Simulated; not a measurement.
# Mg2Cu4O8, PBE: a self-consistent calculation at fixed positions

Program: an electronic-structure code (development build), plane waves with its own PAW datasets. The cell is a known structure type with other elements put in, at an estimated volume. It was generated, and needn't be a real material.

## Input

Lengths are in Å, energies in eV and positions fractional. Keys for the starting density, mixing and convergence are left out.

```yaml
crystal:
  lattice:
    - [0.0, 4.25536604, 4.25536604]
    - [4.25536604, 0.0, 4.25536604]
    - [4.25536604, 4.25536604, 0.0]
  atoms:
    - { symbol: Mg, position: [0.375, 0.375, 0.375] }
    - { symbol: Mg, position: [0.625, 0.625, 0.625] }
    - { symbol: Cu, position: [0.0, 0.0, 0.0], spin: 1.0 }
    - { symbol: Cu, position: [0.5, 0.0, 0.0], spin: 1.0 }
    - { symbol: Cu, position: [0.0, 0.0, 0.5], spin: 1.0 }
    - { symbol: Cu, position: [0.0, 0.5, 0.0], spin: 1.0 }
    - { symbol: O, position: [0.23872, 0.23872, 0.23872] }
    - { symbol: O, position: [0.21615, 0.76128, 0.76128] }
    - { symbol: O, position: [0.23872, 0.23872, 0.78386] }
    - { symbol: O, position: [0.76128, 0.21615, 0.76128] }
    - { symbol: O, position: [0.78386, 0.23872, 0.23872] }
    - { symbol: O, position: [0.76128, 0.76128, 0.76128] }
    - { symbol: O, position: [0.23872, 0.78386, 0.23872] }
    - { symbol: O, position: [0.76128, 0.76128, 0.21615] }
kpoints:
  mp_grid: { grid: [4, 4, 4], shift: [0.0, 0.0, 0.0] }
magnetization:
  spin_polarized: true
scf:
  occupations: { method: gaussian, width: 0.194 }
hamiltonian:
  pseudopotentials: { kind: paw }
  xc: pbe
basis:
  ecutwfc: 420
```

## Result

- Free energy: -34882.0005 eV per cell, -2491.5715 eV per atom (its zero depends on the PAW datasets)
- Energy extrapolated to zero smearing: -34881.9635 eV per cell
- Valence electrons: 144
- k-points at the start of the run: 8
- Spin: collinear
- Total spin moment of the cell: about 7.6 μB

Electrons near each atom are the smooth valence density's integral over a sphere (radii in Å: Mg 1.40, Cu 1.40, O 0.95). The spheres may overlap, only waves up to 11 Å⁻¹ are summed, and the values aren't ionic charges. The spin moments are the program's own, from other spheres that don't overlap.

| Atom | Electrons | Spin moment, μB |
|---|---|---|
| Mg 1 | 9.54 | 0.01 |
| Mg 2 | 9.54 | 0.01 |
| Cu 3 | 18.88 | 0.90 |
| Cu 4 | 18.88 | 0.90 |
| Cu 5 | 18.88 | 0.90 |
| Cu 6 | 18.88 | 0.90 |
| O 7 | 5.62 | 0.45 |
| O 8 | 5.62 | 0.45 |
| O 9 | 5.62 | 0.45 |
| O 10 | 5.62 | 0.45 |
| O 11 | 5.62 | 0.45 |
| O 12 | 5.62 | 0.45 |
| O 13 | 5.62 | 0.45 |
| O 14 | 5.62 | 0.45 |

Long-wave Fourier components of the smooth valence density, as its integral over the cell times exp(-iG·r), in electrons:

| h k l | d, Å | Re | Im |
|---|---|---|---|
| 0 0 1 | 4.914 | 26.3 | 0.00 |
| 0 1 0 | 4.914 | 26.3 | 0.00 |
| 1 0 0 | 4.914 | 26.3 | 0.00 |
| 1 1 1 | 4.914 | -26.3 | 0.00 |
| 0 1 -1 | 3.009 | 14.9 | 0.00 |
| 1 0 -1 | 3.009 | 14.9 | 0.00 |
| 1 1 2 | 3.009 | -14.9 | 0.00 |
| 1 2 1 | 3.009 | -14.9 | 0.00 |
| 1 -1 0 | 3.009 | 14.9 | 0.00 |
| 2 1 1 | 3.009 | -14.9 | 0.00 |
| 0 1 2 | 2.566 | 34.9 | 0.00 |
| 0 2 1 | 2.566 | 34.9 | 0.00 |
| 1 0 2 | 2.566 | 34.9 | 0.00 |
| 1 1 -1 | 2.566 | -34.9 | 0.00 |

This state isn't known to be the ground state.
